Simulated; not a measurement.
# GePdLa, a composed functional: a self-consistent calculation at fixed positions

Program: an electronic-structure code (development build), plane waves with its own PAW datasets. The cell is a crystal's, with a point defect. It was generated, and needn't be a real material.

## Input

Lengths are in Å, energies in eV and positions fractional. Keys for the starting density, mixing and convergence are left out.

```yaml
crystal:
  lattice:
    - [0.001865, 3.320266, 3.358408]
    - [3.331812, 0.014677, 3.345596]
    - [3.330057, 3.305698, 0.016433]
  atoms:
    - { symbol: Ge, position: [0.968642, 0.977048, 0.024715] }
    - { symbol: Pd, position: [0.721566, 0.737912, 0.763111] }
    - { symbol: La, position: [0.518895, 0.476929, 0.499212] }
kpoints:
  mp_grid: { grid: [5, 5, 5], shift: [0.0, 0.5, 0.0] }
magnetization:
  spin_polarized: false
scf:
  occupations: { method: fermi_dirac }
  lower_state_search: "off"
hamiltonian:
  pseudopotentials: { kind: paw }
  xc: { exchange: r2scan, correlation: pbesol }
basis:
  ecutwfc: 500
```

## Result

- Free energy: -17579.2542 eV per cell, -5859.7514 eV per atom (its zero depends on the PAW datasets)
- Energy extrapolated to zero smearing: -17579.1873 eV per cell
- Valence electrons: 43
- k-points at the start of the run: 63
- Spin: not polarised

Electrons near each atom are the smooth valence density's integral over a sphere (radii in Å: Ge 1.40, Pd 1.40, La 1.40). The spheres may overlap, only waves up to 11 Å⁻¹ are summed, and the values aren't ionic charges.

| Atom | Electrons |
|---|---|
| Ge 1 | 12.87 |
| Pd 2 | 17.39 |
| La 3 | 8.26 |

Long-wave Fourier components of the smooth valence density, as the integral over the cell of the density times exp(-iG·r), in electrons:

| h k l | d, Å | Re | Im |
|---|---|---|---|
| 1 1 1 | 3.854 | 7.52 | -11.7 |
| 1 0 0 | 3.851 | 2.69 | 16.4 |
| 0 1 0 | 3.831 | 4.25 | 14.5 |
| 0 0 1 | 3.828 | 6.35 | 12.0 |
| 1 1 0 | 3.344 | 2.16 | 0.39 |
| 0 1 1 | 3.330 | 2.29 | 0.67 |
| 1 0 1 | 3.305 | 2.33 | -1.30 |
| 2 1 1 | 2.361 | 18.7 | 6.04 |
| 1 2 1 | 2.361 | 19.1 | 5.35 |
| 1 0 -1 | 2.358 | 19.0 | 4.93 |
| 1 1 2 | 2.346 | 19.7 | 1.16 |
| 1 -1 0 | 2.346 | 19.6 | 0.76 |
| 0 1 -1 | 2.341 | 19.1 | 4.18 |
| 2 2 1 | 2.019 | 1.74 | 10.4 |

This state isn't known to be the ground state.
